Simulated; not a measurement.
# Ir4Cl6, a composed functional: a self-consistent calculation at fixed positions

Program: an electronic-structure code (development build), plane waves with its own PAW datasets. The cell is a known structure type with other elements put in, at an estimated volume. It was generated, and needn't be a real material.

## Input

Lengths are in Å, energies in eV and positions fractional. Keys for the starting density, mixing and convergence are left out.

```yaml
crystal:
  lattice:
    - [0.0, -3.76433672, 5.49006418]
    - [3.10970759, -2.12130725, -5.49006418]
    - [7.124622, 0.0, 0.0]
  atoms:
    - { symbol: Ir, position: [0.9, 0.8, 0.3] }
    - { symbol: Ir, position: [0.6, 0.2, 0.2] }
    - { symbol: Ir, position: [0.1, 0.2, 0.7] }
    - { symbol: Ir, position: [0.4, 0.8, 0.8] }
    - { symbol: Cl, position: [0.2, 0.95, 0.75] }
    - { symbol: Cl, position: [0.3, 0.5, 0.75] }
    - { symbol: Cl, position: [0.75, 0.05, 0.75] }
    - { symbol: Cl, position: [0.8, 0.05, 0.25] }
    - { symbol: Cl, position: [0.7, 0.5, 0.25] }
    - { symbol: Cl, position: [0.25, 0.95, 0.25] }
kpoints:
  mp_grid: { grid: [4, 4, 3], shift: [0.0, 0.5, 0.5] }
magnetization:
  spin_polarized: false
scf:
  occupations: { method: methfessel_paxton, width: 0.0125 }
  lower_state_search: "off"
hamiltonian:
  pseudopotentials: { kind: paw }
  xc: { exchange: { rpw86: 0.23, pbe: 0.77 }, correlation: pbe }
basis:
  ecutwfc: 420
```

## Result

- Free energy: -54293.4276 eV per cell, -5429.3428 eV per atom (its zero depends on the PAW datasets)
- Energy extrapolated to zero smearing: -54293.4273 eV per cell
- Valence electrons: 110
- k-points at the start of the run: 16
- Spin: not polarised

Electrons near each atom are the smooth valence density's integral over a sphere (radii in Å: Ir 1.40, Cl 1.28). The spheres may overlap, only waves up to 11 Å⁻¹ are summed, and the values aren't ionic charges.

| Atom | Electrons |
|---|---|
| Ir 1 | 17.14 |
| Ir 2 | 17.14 |
| Ir 3 | 17.14 |
| Ir 4 | 17.14 |
| Cl 5 | 7.26 |
| Cl 6 | 7.25 |
| Cl 7 | 7.26 |
| Cl 8 | 7.26 |
| Cl 9 | 7.25 |
| Cl 10 | 7.26 |

Long-wave Fourier components of the smooth valence density, as its integral over the cell times exp(-iG·r), in electrons:

| h k l | d, Å | Re | Im |
|---|---|---|---|
| 0 1 0 | 4.854 | 26.4 | 0.00 |
| 1 0 1 | 4.854 | 26.4 | 0.00 |
| 1 -1 -1 | 4.854 | 26.4 | 0.00 |
| 0 1 2 | 3.547 | -44.3 | 0.00 |
| 1 0 -1 | 3.547 | -44.3 | 0.00 |
| 1 -1 1 | 3.547 | -44.3 | 0.00 |
| 1 -2 -1 | 3.328 | 35.3 | 0.00 |
| 1 1 1 | 3.328 | 35.3 | 0.00 |
| 2 -1 0 | 3.328 | 35.3 | 0.00 |
| 0 0 2 | 3.000 | -52.3 | 0.00 |
| 1 1 0 | 2.910 | 8.00 | 0.00 |
| 1 -2 0 | 2.910 | -8.00 | 0.00 |
| 1 -2 -2 | 2.910 | 8.00 | 0.00 |
| 2 -1 1 | 2.910 | 8.01 | 0.00 |

This state isn't known to be the ground state.
